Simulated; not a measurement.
# C2PtRb2Ag2AsKO4, r2SCAN: a self-consistent calculation at fixed positions

Program: an electronic-structure code (development build), plane waves with its own PAW datasets. The cell is a stack of two films. It was generated, and needn't be a real material.

## Input

Lengths are in Å, energies in eV and positions fractional. Keys for the starting density, mixing and convergence are left out.

```yaml
crystal:
  lattice:
    - [5.098603, 0.00106, 0.02245]
    - [-0.426584, -5.613246, 0.151436]
    - [0.040292, -0.27334, 10.044891]
  atoms:
    - { symbol: C, position: [0.71764, 0.20344, 0.39539] }
    - { symbol: C, position: [0.957267, 0.209179, 0.394091] }
    - { symbol: Pt, position: [0.334952, 0.206766, 0.393595] }
    - { symbol: Rb, position: [0.616707, 0.202913, 0.078512] }
    - { symbol: Rb, position: [0.050548, 0.701216, 0.24259] }
    - { symbol: Ag, position: [0.213567, 0.235377, 0.795331] }
    - { symbol: Ag, position: [0.707972, 0.737969, 0.799289] }
    - { symbol: As, position: [0.70141, 0.23658, 0.577188] }
    - { symbol: K, position: [0.204652, 0.739355, 0.575735] }
    - { symbol: O, position: [0.405543, 0.2736, 0.575308] }
    - { symbol: O, position: [0.832355, 0.371704, 0.72624] }
    - { symbol: O, position: [0.737925, 0.933916, 0.579987] }
    - { symbol: O, position: [0.33853, 0.864787, 0.874485] }
kpoints:
  mp_grid: { grid: [4, 3, 2], shift: [0.0, 0.0, 0.0] }
magnetization:
  spin_polarized: false
scf:
  occupations: { method: cold, width: 0.1554 }
  lower_state_search: "off"
hamiltonian:
  pseudopotentials: { kind: paw }
  xc: r2scan
basis:
  ecutwfc: 500
```

## Result

- Free energy: -43476.4498 eV per cell, -3344.3423 eV per atom (its zero depends on the PAW datasets)
- Energy extrapolated to zero smearing: -43476.4498 eV per cell
- Valence electrons: 130
- k-points at the start of the run: 14
- Spin: not polarised

Electrons near each atom are the smooth valence density's integral over a sphere (radii in Å: C 1.06, Pt 1.40, Rb 1.40, Ag 1.40, As 1.40, K 1.40, O 0.95). The spheres may overlap, only waves up to 11 Å⁻¹ are summed, and the values aren't ionic charges.

| Atom | Electrons |
|---|---|
| C 1 | 4.75 |
| C 2 | 4.51 |
| Pt 3 | 17.66 |
| Rb 4 | 7.45 |
| Rb 5 | 7.45 |
| Ag 6 | 17.91 |
| Ag 7 | 17.91 |
| As 8 | 16.73 |
| K 9 | 7.85 |
| O 10 | 6.10 |
| O 11 | 5.63 |
| O 12 | 5.75 |
| O 13 | 5.44 |

Long-wave Fourier components of the smooth valence density, as the integral over the cell of the density times exp(-iG·r), in electrons:

| h k l | d, Å | Re | Im |
|---|---|---|---|
| 0 0 1 | 10.033 | -28.3 | 33.7 |
| 0 1 0 | 5.607 | 11.3 | -30.1 |
| 1 0 0 | 5.084 | -11.4 | 0.93 |
| 0 0 2 | 5.017 | -12.9 | 12.3 |
| 0 1 1 | 5.012 | -8.86 | 21.6 |
| 0 1 -1 | 4.785 | 0.85 | 23.5 |
| 1 0 1 | 4.558 | -6.90 | -3.82 |
| 1 0 -1 | 4.512 | 13.2 | 3.23 |
| 1 -1 0 | 3.918 | 5.46 | -13.7 |
| 0 1 2 | 3.844 | 10.9 | -8.08 |
| 1 -1 -1 | 3.685 | 17.8 | -9.32 |
| 0 1 -2 | 3.641 | 7.46 | -16.5 |
| 1 1 0 | 3.631 | -19.1 | 8.19 |
| 1 -1 1 | 3.615 | -4.05 | 20.1 |

This state isn't known to be the ground state.
